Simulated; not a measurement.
# RuV, PBE: a self-consistent calculation at fixed positions

Program: an electronic-structure code (development build), plane waves with its own PAW datasets. The system is an isolated atom, molecule or cluster in a periodic box.

## Input

Lengths are in Å, energies in eV and positions fractional. Keys for the starting density, mixing and convergence are left out.

```yaml
crystal:
  lattice:
    - [10.898536, 0.0, 0.0]
    - [0.0, 13.988816, 0.0]
    - [0.0, 0.0, 13.803403]
  atoms:
    - { symbol: Ru, position: [0.486125677, 0.372659583, 0.627876239], spin: 4.0 }
    - { symbol: V, position: [0.513874323, 0.627340417, 0.372123761], spin: -3.0 }
kpoints:
  mp_grid: { grid: [1, 1, 1], shift: [0.0, 0.0, 0.0] }
magnetization:
  spin_polarized: true
scf:
  occupations: { method: gaussian, width: 0.0383 }
hamiltonian:
  pseudopotentials: { kind: paw }
  xc: pbe
basis:
  ecutwfc: 420
```

## Result

- Free energy: -8779.0887 eV per cell, -4389.5443 eV per atom (its zero depends on the PAW datasets)
- Energy extrapolated to zero smearing: -8779.0793 eV per cell
- Valence electrons: 29
- k-points at the start of the run: 1
- Spin: collinear
- Total spin moment of the cell: about -1.0 μB

Electrons near each atom are the smooth valence density's integral over a sphere (radii in Å: Ru 1.40, V 1.40). The spheres may overlap, only waves up to 11 Å⁻¹ are summed, and the values aren't ionic charges. The spin moments are the program's own, from other spheres that don't overlap.

| Atom | Electrons | Spin moment, μB |
|---|---|---|
| Ru 1 | 14.46 | 3.67 |
| V 2 | 11.64 | -4.56 |

Long-wave Fourier components of the smooth valence density, as its integral over the cell times exp(-iG·r), in electrons:

| h k l | d, Å | Re | Im |
|---|---|---|---|
| 0 1 0 | 13.989 | -19.7 | -2.19 |
| 0 0 1 | 13.803 | -19.6 | 2.20 |
| 1 0 0 | 10.899 | -27.6 | -0.26 |
| 0 1 1 | 9.825 | 27.4 | -0.01 |
| 0 1 -1 | 9.825 | -0.85 | 2.94 |
| 1 1 0 | 8.597 | 17.1 | 2.22 |
| 1 -1 0 | 8.597 | 20.4 | -1.87 |
| 1 0 1 | 8.554 | 20.4 | -1.87 |
| 1 0 -1 | 8.554 | 17.0 | 2.22 |
| 1 1 1 | 7.298 | -26.2 | -0.23 |
| 1 1 -1 | 7.298 | 3.10 | -2.73 |
| 1 -1 1 | 7.298 | -1.47 | 2.74 |
| 1 -1 -1 | 7.298 | -26.2 | -0.25 |
| 0 2 0 | 6.994 | -0.73 | 2.72 |

This state isn't known to be the ground state.
